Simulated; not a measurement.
# LaZrC3, PBE0: a self-consistent calculation at fixed positions

Program: an electronic-structure code (development build), plane waves with its own PAW datasets. The cell is a known structure type with other elements put in, then strained and with its atoms displaced. It was generated, and needn't be a real material.

## Input

Lengths are in Å, energies in eV and positions fractional. Keys for the starting density, mixing and convergence are left out.

```yaml
crystal:
  lattice:
    - [4.189861, -0.024855, -0.090267]
    - [-0.024855, 4.060363, -0.094639]
    - [-0.090267, -0.094639, 4.167702]
  atoms:
    - { symbol: La, position: [0.993147, 0.99581, 0.012161] }
    - { symbol: Zr, position: [0.505282, 0.516318, 0.501867] }
    - { symbol: C, position: [0.496813, 0.496574, 0.01303] }
    - { symbol: C, position: [0.001223, 0.500813, 0.518383] }
    - { symbol: C, position: [0.503211, 0.003637, 0.505222] }
kpoints:
  mp_grid: { grid: [3, 3, 3], shift: [0, 0, 0] }
magnetization:
  spin_polarized: false
scf:
  occupations: { method: gaussian, width: 0.1807 }
hamiltonian:
  pseudopotentials: { kind: paw }
  xc: pbe0
basis:
  ecutwfc: 420
```

## Result

The hybrid ran on the mesh above. Its free energy and density were then corrected to a 4×5×4 mesh, by adding the change that a PBE run showed between the two meshes.

- Free energy: -11186.4555 eV per cell, -2237.2911 eV per atom (its zero depends on the PAW datasets)
- Valence electrons: 35
- k-points at the start of the run: 14
- Spin: not polarised

Electrons near each atom are the smooth valence density's integral over a sphere (radii in Å: La 1.40, Zr 1.40, C 1.06). The spheres may overlap, only waves up to 11 Å⁻¹ are summed, and the values aren't ionic charges.

| Atom | Electrons |
|---|---|
| La 1 | 8.13 |
| Zr 2 | 11.25 |
| C 3 | 3.66 |
| C 4 | 3.63 |
| C 5 | 3.71 |

Long-wave Fourier components of the smooth valence density, as its integral over the cell times exp(-iG·r), in electrons:

| h k l | d, Å | Re | Im |
|---|---|---|---|
| 1 0 0 | 4.187 | -5.04 | 0.52 |
| 0 0 1 | 4.161 | -4.99 | -0.18 |
| 0 1 0 | 4.057 | -4.94 | 0.86 |
| 1 0 -1 | 3.018 | 7.70 | -0.12 |
| 0 1 -1 | 2.975 | 7.46 | -0.16 |
| 1 -1 0 | 2.933 | 7.34 | 0.47 |
| 1 1 0 | 2.894 | 7.13 | -0.31 |
| 1 0 1 | 2.889 | 7.16 | -0.08 |
| 0 1 1 | 2.840 | 6.91 | -0.83 |
| 1 1 -1 | 2.450 | 3.32 | 1.33 |
| 1 -1 1 | 2.401 | 3.17 | -0.81 |
| 1 -1 -1 | 2.394 | 3.15 | 0.27 |
| 1 1 1 | 2.308 | 2.89 | 0.20 |
| 2 0 0 | 2.093 | 8.96 | -0.10 |

This state isn't known to be the ground state.
